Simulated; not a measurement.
# Os2K4O12H8F, r2SCAN: a self-consistent calculation at fixed positions

Program: an electronic-structure code (development build), plane waves with its own PAW datasets. The cell is a crystal's, with a point defect. It was generated, and needn't be a real material.

## Input

Lengths are in Å, energies in eV and positions fractional. Keys for the starting density, mixing and convergence are left out.

```yaml
crystal:
  lattice:
    - [-2.735393, 2.720083, 4.692516]
    - [5.541246, 0.038284, 0.019085]
    - [2.811961, 8.422578, -4.802698]
  atoms:
    - { symbol: Os, position: [0.259299, 0.503993, 0.249256] }
    - { symbol: Os, position: [0.746166, 0.505587, 0.743498] }
    - { symbol: K, position: [0.373334, 0.748799, 0.873848] }
    - { symbol: K, position: [0.880203, 0.758688, 0.37527] }
    - { symbol: K, position: [0.124732, 0.245277, 0.626347] }
    - { symbol: K, position: [0.629258, 0.251704, 0.125714] }
    - { symbol: O, position: [0.47771, 0.310174, 0.847187] }
    - { symbol: O, position: [0.972969, 0.326142, 0.338889] }
    - { symbol: O, position: [0.021701, 0.681446, 0.65458] }
    - { symbol: O, position: [0.532832, 0.675427, 0.159073] }
    - { symbol: O, position: [0.374116, 0.752343, 0.376712] }
    - { symbol: O, position: [0.872297, 0.745516, 0.879008] }
    - { symbol: O, position: [0.37048, 0.244678, 0.376112] }
    - { symbol: O, position: [0.874275, 0.244309, 0.88118] }
    - { symbol: O, position: [0.128722, 0.264852, 0.12129] }
    - { symbol: O, position: [0.626294, 0.254751, 0.624261] }
    - { symbol: O, position: [0.122315, 0.745906, 0.121977] }
    - { symbol: O, position: [0.619298, 0.744116, 0.622446] }
    - { symbol: H, position: [0.443497, 0.873016, 0.438003] }
    - { symbol: H, position: [0.936337, 0.883001, 0.936676] }
    - { symbol: H, position: [0.441248, 0.135898, 0.438569] }
    - { symbol: H, position: [0.938717, 0.121885, 0.939248] }
    - { symbol: H, position: [0.062209, 0.120061, 0.059719] }
    - { symbol: H, position: [0.563527, 0.120118, 0.562094] }
    - { symbol: H, position: [0.063598, 0.882006, 0.065177] }
    - { symbol: H, position: [0.565667, 0.873209, 0.565016] }
    - { symbol: F, position: [0.651941, 0.993317, 0.475563] }
kpoints:
  mp_grid: { grid: [4, 4, 2], shift: [0.0, 0.5, 0.0] }
magnetization:
  spin_polarized: false
scf:
  occupations: { method: gaussian, width: 0.0411 }
  lower_state_search: "off"
hamiltonian:
  pseudopotentials: { kind: paw }
  xc: r2scan
basis:
  ecutwfc: 500
```

## Result

- Free energy: -36712.6257 eV per cell, -1359.7269 eV per atom (its zero depends on the PAW datasets)
- Energy extrapolated to zero smearing: -36712.6233 eV per cell
- Valence electrons: 155
- k-points at the start of the run: 16
- Spin: not polarised

Electrons near each atom are the smooth valence density's integral over a sphere (radii in Å: Os 1.40, K 1.40, O 0.95, H 0.66, F 0.96). The spheres may overlap, only waves up to 11 Å⁻¹ are summed, and the values aren't ionic charges.

| Atom | Electrons |
|---|---|
| Os 1 | 16.11 |
| Os 2 | 16.14 |
| K 3 | 7.83 |
| K 4 | 7.84 |
| K 5 | 7.83 |
| K 6 | 7.83 |
| O 7 | 5.74 |
| O 8 | 5.73 |
| O 9 | 5.80 |
| O 10 | 5.79 |
| O 11 | 5.93 |
| O 12 | 5.85 |
| O 13 | 5.94 |
| O 14 | 5.88 |
| O 15 | 5.83 |
| O 16 | 5.88 |
| O 17 | 5.89 |
| O 18 | 6.03 |
| H 19 | 1.22 |
| H 20 | 0.98 |
| H 21 | 1.11 |
| H 22 | 1.11 |
| H 23 | 0.86 |
| H 24 | 0.94 |
| H 25 | 1.02 |
| H 26 | 1.64 |
| F 27 | 7.06 |

Long-wave Fourier components of the smooth valence density, as its integral over the cell times exp(-iG·r), in electrons:

| h k l | d, Å | Re | Im |
|---|---|---|---|
| 0 0 1 | 9.683 | -6.89 | -1.34 |
| 1 0 0 | 5.441 | -4.49 | 5.68 |
| 0 0 2 | 4.842 | -21.4 | 0.95 |
| 0 1 1 | 4.821 | -6.51 | -1.33 |
| 0 1 0 | 4.795 | -23.4 | 0.82 |
| 1 -1 -1 | 4.766 | -26.4 | -5.49 |
| 1 0 1 | 4.759 | -23.8 | -4.64 |
| 1 -1 0 | 4.757 | -2.51 | 4.91 |
| 1 0 -1 | 4.729 | 34.4 | -5.73 |
| 0 1 2 | 3.956 | 25.4 | 4.03 |
| 1 -1 -2 | 3.917 | -1.70 | 6.21 |
| 0 1 -1 | 3.914 | -6.08 | -0.55 |
| 1 -1 1 | 3.901 | 23.3 | -3.13 |
| 1 0 2 | 3.630 | -2.36 | 3.43 |

This state isn't known to be the ground state.
